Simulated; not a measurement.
# Ge2Nb6, r2SCAN: a self-consistent calculation at fixed positions

Program: an electronic-structure code (development build), plane waves with its own PAW datasets. The cell matches entry 4124630 of the Crystallography Open Database, at 1.029 times its volume per atom.

## Input

Lengths are in Å, energies in eV and positions fractional. Keys for the starting density, mixing and convergence are left out.

```yaml
crystal:
  lattice:
    - [5.217826, 0.0, 0.0]
    - [0.0, 5.217826, 0.0]
    - [0.0, 0.0, 5.217826]
  atoms:
    - { symbol: Ge, position: [0.0, 0.0, 0.0] }
    - { symbol: Ge, position: [0.5, 0.5, 0.5] }
    - { symbol: Nb, position: [0.25, 0.0, 0.5] }
    - { symbol: Nb, position: [0.5, 0.75, 0.0] }
    - { symbol: Nb, position: [0.75, 0.0, 0.5] }
    - { symbol: Nb, position: [0.5, 0.25, 0.0] }
    - { symbol: Nb, position: [0.0, 0.5, 0.75] }
    - { symbol: Nb, position: [0.0, 0.5, 0.25] }
kpoints:
  mp_grid: { grid: [4, 4, 4], shift: [0.5, 0.5, 0.5] }
magnetization:
  spin_polarized: false
scf:
  occupations: { method: fermi_dirac }
  lower_state_search: "off"
hamiltonian:
  pseudopotentials: { kind: paw }
  xc: r2scan
basis:
  ecutwfc: 500
```

## Result

- Free energy: -35990.3212 eV per cell, -4498.7901 eV per atom (its zero depends on the PAW datasets)
- Energy extrapolated to zero smearing: -35990.1719 eV per cell
- Valence electrons: 106
- k-points at the start of the run: 4
- Spin: not polarised

Electrons near each atom are the smooth valence density's integral over a sphere (radii in Å: Ge 1.40, Nb 1.40). The spheres may overlap, only waves up to 11 Å⁻¹ are summed, and the values aren't ionic charges.

| Atom | Electrons |
|---|---|
| Ge 1 | 13.11 |
| Ge 2 | 13.11 |
| Nb 3 | 11.40 |
| Nb 4 | 11.40 |
| Nb 5 | 11.40 |
| Nb 6 | 11.40 |
| Nb 7 | 11.40 |
| Nb 8 | 11.40 |

Long-wave Fourier components of the smooth valence density, as its integral over the cell times exp(-iG·r), in electrons:

| h k l | d, Å | Re | Im |
|---|---|---|---|
| 0 1 1 | 3.690 | 4.89 | 0.00 |
| 0 1 -1 | 3.690 | 4.89 | 0.00 |
| 1 0 1 | 3.690 | 4.89 | 0.00 |
| 1 0 -1 | 3.690 | 4.89 | 0.00 |
| 1 1 0 | 3.690 | 4.89 | 0.00 |
| 1 -1 0 | 3.690 | 4.89 | 0.00 |
| 0 0 2 | 2.609 | 29.3 | 0.00 |
| 0 2 0 | 2.609 | 29.3 | 0.00 |
| 2 0 0 | 2.609 | 29.3 | 0.00 |
| 0 1 2 | 2.333 | 19.2 | 0.00 |
| 0 1 -2 | 2.333 | 19.2 | 0.00 |
| 0 2 1 | 2.333 | -19.2 | 0.00 |
| 0 2 -1 | 2.333 | -19.2 | 0.00 |
| 1 0 2 | 2.333 | -19.2 | 0.00 |

This state isn't known to be the ground state.
